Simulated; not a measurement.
# H, PBE: a self-consistent calculation at fixed positions

Program: an electronic-structure code (development build), plane waves with its own PAW datasets. The cell is a known structure type with other elements put in, at an estimated volume. It was generated, and needn't be a real material.

## Input

Lengths are in Å, energies in eV and positions fractional. Keys for the starting density, mixing and convergence are left out.

```yaml
crystal:
  lattice:
    - [-1.152848, 1.152848, 1.152848]
    - [1.152848, -1.152848, 1.152848]
    - [1.152848, 1.152848, -1.152848]
  atoms:
    - { symbol: H, position: [0.0, 0.0, 0.0] }
kpoints:
  mp_grid: { grid: [11, 11, 11], shift: [0.0, 0.0, 0.0] }
magnetization:
  spin_polarized: false
scf:
  occupations: { method: fermi_dirac }
  lower_state_search: "off"
hamiltonian:
  pseudopotentials: { kind: paw }
  xc: pbe
basis:
  ecutwfc: 420
```

## Result

- Free energy: -14.2494 eV per cell, -14.2494 eV per atom (its zero depends on the PAW datasets)
- Energy extrapolated to zero smearing: -14.2465 eV per cell
- Valence electrons: 1
- k-points at the start of the run: 56
- Spin: not polarised

Electrons near each atom are the smooth valence density's integral over a sphere (radii in Å: H 0.66). The spheres may overlap, only waves up to 11 Å⁻¹ are summed, and the values aren't ionic charges.

| Atom | Electrons |
|---|---|
| H 1 | 0.42 |

Long-wave Fourier components of the smooth valence density, as its integral over the cell times exp(-iG·r), in electrons:

| h k l | d, Å | Re | Im |
|---|---|---|---|
| 0 0 1 | 1.630 | 0.19 | 0.00 |
| 0 1 0 | 1.630 | 0.19 | 0.00 |
| 0 1 -1 | 1.630 | 0.19 | 0.00 |
| 1 0 0 | 1.630 | 0.19 | 0.00 |
| 1 0 -1 | 1.630 | 0.19 | 0.00 |
| 1 -1 0 | 1.630 | 0.19 | 0.00 |
| 1 1 -1 | 1.153 | 0.08 | 0.00 |
| 1 -1 1 | 1.153 | 0.08 | 0.00 |
| 1 -1 -1 | 1.153 | 0.08 | 0.00 |
| 0 2 -1 | 0.941 | 0.05 | 0.00 |
| 1 1 0 | 0.941 | 0.05 | 0.00 |
| 1 1 -2 | 0.941 | 0.05 | 0.00 |
| 2 0 -1 | 0.941 | 0.05 | 0.00 |
| 0 1 1 | 0.941 | 0.05 | 0.00 |

This state isn't known to be the ground state.
